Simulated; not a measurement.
# LiSi3PdAsSb, r2SCAN: a self-consistent calculation at fixed positions

Program: an electronic-structure code (development build), plane waves with its own PAW datasets. The cell is a stack of two films. It was generated, and needn't be a real material.

## Input

Lengths are in Å, energies in eV and positions fractional. Keys for the starting density, mixing and convergence are left out.

```yaml
crystal:
  lattice:
    - [4.214904, -0.011273, -0.003317]
    - [0.01091, -4.055175, -0.023235]
    - [-0.006691, 0.048421, 8.586504]
  atoms:
    - { symbol: Li, position: [0.58803, 0.700963, 0.387539] }
    - { symbol: Si, position: [0.078415, 0.75276, 0.213619] }
    - { symbol: Si, position: [0.595303, 0.239252, 0.212127] }
    - { symbol: Pd, position: [0.085811, 0.290354, 0.559525] }
    - { symbol: Si, position: [0.082461, 0.316293, 0.073416] }
    - { symbol: As, position: [0.347344, 0.022402, 0.782593] }
    - { symbol: Sb, position: [0.839538, 0.535378, 0.775303] }
kpoints:
  mp_grid: { grid: [4, 5, 2], shift: [0.5, 0.5, 0.0] }
magnetization:
  spin_polarized: false
scf:
  occupations: { method: cold, width: 0.0391 }
  lower_state_search: "off"
hamiltonian:
  pseudopotentials: { kind: paw }
  xc: r2scan
basis:
  ecutwfc: 500
```

## Result

- Free energy: -20468.4035 eV per cell, -2924.0576 eV per atom (its zero depends on the PAW datasets)
- Energy extrapolated to zero smearing: -20468.4035 eV per cell
- Valence electrons: 63
- k-points at the start of the run: 20
- Spin: not polarised

Electrons near each atom are the smooth valence density's integral over a sphere (radii in Å: Li 1.40, Si 1.40, Pd 1.40, As 1.40, Sb 1.40). The spheres may overlap, only waves up to 11 Å⁻¹ are summed, and the values aren't ionic charges.

| Atom | Electrons |
|---|---|
| Li 1 | 2.84 |
| Si 2 | 3.37 |
| Si 3 | 3.22 |
| Pd 4 | 17.35 |
| Si 5 | 3.53 |
| As 6 | 13.96 |
| Sb 7 | 13.15 |

Long-wave Fourier components of the smooth valence density, as its integral over the cell times exp(-iG·r), in electrons:

| h k l | d, Å | Re | Im |
|---|---|---|---|
| 0 0 1 | 8.586 | -8.19 | 23.7 |
| 0 0 2 | 4.293 | -13.4 | -2.98 |
| 1 0 0 | 4.215 | 11.3 | -7.41 |
| 0 1 0 | 4.055 | -3.78 | -12.5 |
| 1 0 -1 | 3.786 | -12.1 | 0.64 |
| 1 0 1 | 3.781 | -5.06 | 8.13 |
| 0 1 -1 | 3.683 | -1.02 | 8.78 |
| 0 1 1 | 3.651 | 8.43 | 9.64 |
| 1 0 -2 | 3.010 | 13.0 | 5.92 |
| 1 0 2 | 3.005 | 3.88 | -14.3 |
| 0 1 -2 | 2.965 | 6.81 | -12.1 |
| 0 1 2 | 2.931 | -13.6 | -5.92 |
| 1 1 0 | 2.930 | -21.2 | -21.9 |
| 1 -1 0 | 2.914 | -3.88 | -5.53 |

This state isn't known to be the ground state.
